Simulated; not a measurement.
# Cs2Cl6Re, PBE: a self-consistent calculation at fixed positions

Program: an electronic-structure code (development build), plane waves with its own PAW datasets. The cell is a slab in vacuum. It was generated, and needn't be a real material.

## Input

Lengths are in Å, energies in eV and positions fractional. Keys for the starting density, mixing and convergence are left out.

```yaml
crystal:
  lattice:
    - [7.26961, 0.0, 0.0]
    - [3.643961, 6.303131, 0.0]
    - [0.0, 0.0, 13.593684]
  atoms:
    - { symbol: Cs, position: [0.49622, 0.509449, 0.308146] }
    - { symbol: Cs, position: [0.806133, 0.850091, 0.122097] }
    - { symbol: Cl, position: [0.00291, 0.506256, 0.336969] }
    - { symbol: Cl, position: [0.502879, 0.995841, 0.306179] }
    - { symbol: Cl, position: [0.286696, 0.869376, 0.120843] }
    - { symbol: Cl, position: [0.914326, 0.305635, 0.114075] }
    - { symbol: Cl, position: [0.305062, 0.34434, 0.114264] }
    - { symbol: Cl, position: [0.967094, 0.07575, 0.318956] }
    - { symbol: Re, position: [0.125401, 0.242287, 0.230699] }
kpoints:
  mp_grid: { grid: [3, 3, 1], shift: [0.5, 0.0, 0.0] }
magnetization:
  spin_polarized: false
scf:
  occupations: { method: fermi_dirac }
  lower_state_search: "off"
hamiltonian:
  pseudopotentials: { kind: paw }
  xc: pbe
basis:
  ecutwfc: 420
```

## Result

- Free energy: -28695.9804 eV per cell, -3188.4423 eV per atom (its zero depends on the PAW datasets)
- Energy extrapolated to zero smearing: -28695.8037 eV per cell
- Valence electrons: 75
- k-points at the start of the run: 5
- Spin: not polarised

Electrons near each atom are the smooth valence density's integral over a sphere (radii in Å: Cs 1.40, Cl 1.28, Re 1.40). The spheres may overlap, only waves up to 11 Å⁻¹ are summed, and the values aren't ionic charges.

| Atom | Electrons |
|---|---|
| Cs 1 | 6.69 |
| Cs 2 | 6.69 |
| Cl 3 | 6.31 |
| Cl 4 | 6.18 |
| Cl 5 | 6.17 |
| Cl 6 | 6.44 |
| Cl 7 | 6.24 |
| Cl 8 | 6.25 |
| Re 9 | 13.80 |

Long-wave Fourier components of the smooth valence density, as its integral over the cell times exp(-iG·r), in electrons:

| h k l | d, Å | Re | Im |
|---|---|---|---|
| 0 0 1 | 13.594 | 11.3 | -60.0 |
| 0 0 2 | 6.797 | -27.1 | -9.71 |
| 0 1 0 | 6.303 | 2.16 | -15.5 |
| 1 1 0 | 6.301 | -10.9 | -11.5 |
| 1 0 0 | 6.294 | 12.1 | -10.3 |
| 0 1 1 | 5.718 | -11.5 | -3.44 |
| 0 1 -1 | 5.718 | 16.8 | 0.37 |
| 1 1 1 | 5.717 | -13.2 | 8.33 |
| 1 1 -1 | 5.717 | 8.21 | -10.4 |
| 1 0 1 | 5.711 | -6.46 | -13.3 |
| 1 0 -1 | 5.711 | 11.9 | 6.42 |
| 0 1 2 | 4.622 | -3.59 | 7.66 |
| 0 1 -2 | 4.622 | 0.73 | 14.5 |
| 1 1 2 | 4.621 | 4.39 | 12.1 |

This state isn't known to be the ground state.
